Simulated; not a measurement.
# SnWS4Cu2, PBE: a self-consistent calculation at fixed positions

Program: an electronic-structure code (development build), plane waves with its own PAW datasets. The cell is a known structure type with other elements put in, at an estimated volume. It was generated, and needn't be a real material.

## Input

Lengths are in Å, energies in eV and positions fractional. Keys for the starting density, mixing and convergence are left out.

```yaml
crystal:
  lattice:
    - [0.0, 5.435865, 0.0]
    - [5.435865, 0.0, 0.0]
    - [2.717933, 2.717933, -5.434757]
  atoms:
    - { symbol: Sn, position: [0.5, 0.5, 0.0] }
    - { symbol: W, position: [0.0, 0.0, 0.0] }
    - { symbol: S, position: [0.3753, 0.3753, 0.7336] }
    - { symbol: S, position: [0.6247, 0.1089, 0.2664] }
    - { symbol: S, position: [0.8911, 0.8911, 0.7336] }
    - { symbol: S, position: [0.1089, 0.6247, 0.2664] }
    - { symbol: Cu, position: [0.75, 0.25, 0.5] }
    - { symbol: Cu, position: [0.25, 0.75, 0.5] }
kpoints:
  mp_grid: { grid: [4, 4, 4], shift: [0.0, 0.0, 0.5] }
magnetization:
  spin_polarized: false
scf:
  occupations: { method: fermi_dirac, width: 0.0196 }
  lower_state_search: "off"
hamiltonian:
  pseudopotentials: { kind: paw }
  xc: pbe
basis:
  ecutwfc: 420
```

## Result

- Free energy: -33267.9690 eV per cell, -4158.4961 eV per atom (its zero depends on the PAW datasets)
- Energy extrapolated to zero smearing: -33267.9649 eV per cell
- Valence electrons: 90
- k-points at the start of the run: 11
- Spin: not polarised

Electrons near each atom are the smooth valence density's integral over a sphere (radii in Å: Sn 1.40, W 1.40, S 1.32, Cu 1.40). The spheres may overlap, only waves up to 11 Å⁻¹ are summed, and the values aren't ionic charges.

| Atom | Electrons |
|---|---|
| Sn 1 | 12.38 |
| W 2 | 12.48 |
| S 3 | 5.55 |
| S 4 | 5.55 |
| S 5 | 5.55 |
| S 6 | 5.55 |
| Cu 7 | 18.77 |
| Cu 8 | 18.77 |

Long-wave Fourier components of the smooth valence density, as its integral over the cell times exp(-iG·r), in electrons:

| h k l | d, Å | Re | Im |
|---|---|---|---|
| 0 0 1 | 5.435 | -13.9 | 0.00 |
| 0 1 1 | 4.862 | 0.33 | 0.00 |
| 1 0 1 | 4.862 | 0.33 | 0.00 |
| 0 1 0 | 4.862 | 0.33 | 0.00 |
| 1 0 0 | 4.862 | 0.33 | 0.00 |
| 1 1 1 | 3.844 | -13.0 | 0.00 |
| 1 -1 0 | 3.844 | -13.0 | 0.00 |
| 1 1 0 | 3.138 | 45.8 | 11.3 |
| 1 1 2 | 3.138 | 45.8 | -11.3 |
| 1 -1 1 | 3.138 | 45.8 | 11.3 |
| 1 -1 -1 | 3.138 | 45.8 | -11.3 |
| 0 1 2 | 3.015 | -1.25 | 0.00 |
| 1 0 2 | 3.015 | -1.25 | 0.00 |
| 0 1 -1 | 3.015 | -1.25 | 0.00 |

This state isn't known to be the ground state.
